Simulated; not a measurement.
# Se6PdTa2, a composed functional: a self-consistent calculation at fixed positions

Program: an electronic-structure code (development build), plane waves with its own PAW datasets. The cell is a known structure type with other elements put in, at an estimated volume. It was generated, and needn't be a real material.

## Input

Lengths are in Å, energies in eV and positions fractional. Keys for the starting density, mixing and convergence are left out.

```yaml
crystal:
  lattice:
    - [0.0, 3.495205, 0.0]
    - [6.295535, -1.747603, 0.0]
    - [-1.679899, 1.747603, -9.599156]
  atoms:
    - { symbol: Se, position: [0.01129, 0.78154, 0.75896] }
    - { symbol: Se, position: [0.98871, 0.21846, 0.24104] }
    - { symbol: Pd, position: [0.0, 0.0, 0.0] }
    - { symbol: Se, position: [0.78096, 0.68914, 0.12722] }
    - { symbol: Se, position: [0.21904, 0.31086, 0.87278] }
    - { symbol: Ta, position: [0.31514, 0.92395, 0.29367] }
    - { symbol: Ta, position: [0.68486, 0.07605, 0.70633] }
    - { symbol: Se, position: [0.34127, 0.22245, 0.53991] }
    - { symbol: Se, position: [0.65873, 0.77755, 0.46009] }
kpoints:
  mp_grid: { grid: [5, 3, 2], shift: [0.5, 0.0, 0.5] }
magnetization:
  spin_polarized: false
scf:
  occupations: { method: fermi_dirac }
  lower_state_search: "off"
hamiltonian:
  pseudopotentials: { kind: paw }
  xc: { exchange: { b88: 0.66, rpw86: 0.34 }, correlation: lda }
basis:
  ecutwfc: 420
```

## Result

- Free energy: -60345.6053 eV per cell, -6705.0673 eV per atom (its zero depends on the PAW datasets)
- Energy extrapolated to zero smearing: -60345.5914 eV per cell
- Valence electrons: 140
- k-points at the start of the run: 15
- Spin: not polarised

Electrons near each atom are the smooth valence density's integral over a sphere (radii in Å: Se 1.40, Pd 1.40, Ta 1.40). The spheres may overlap, only waves up to 11 Å⁻¹ are summed, and the values aren't ionic charges.

| Atom | Electrons |
|---|---|
| Se 1 | 15.10 |
| Se 2 | 15.10 |
| Pd 3 | 17.36 |
| Se 4 | 15.13 |
| Se 5 | 15.13 |
| Ta 6 | 11.09 |
| Ta 7 | 11.09 |
| Se 8 | 15.13 |
| Se 9 | 15.13 |

Long-wave Fourier components of the smooth valence density, as its integral over the cell times exp(-iG·r), in electrons:

| h k l | d, Å | Re | Im |
|---|---|---|---|
| 0 0 1 | 9.599 | 4.06 | 0.00 |
| 0 1 0 | 6.201 | 35.0 | 0.00 |
| 0 1 -1 | 5.674 | -8.23 | 0.00 |
| 0 1 1 | 4.842 | 5.72 | 0.00 |
| 0 0 2 | 4.800 | -5.20 | 0.00 |
| 0 1 -2 | 4.158 | -4.61 | 0.00 |
| 0 1 2 | 3.514 | 5.05 | 0.00 |
| 1 0 0 | 3.340 | 21.8 | 0.00 |
| 1 -1 1 | 3.340 | 21.8 | 0.00 |
| 1 -1 0 | 3.288 | 40.6 | 0.00 |
| 1 0 1 | 3.288 | 40.6 | 0.00 |
| 0 0 3 | 3.200 | -14.6 | 0.00 |
| 0 2 -1 | 3.112 | 24.9 | 0.00 |
| 0 2 0 | 3.101 | -37.8 | 0.00 |

This state isn't known to be the ground state.
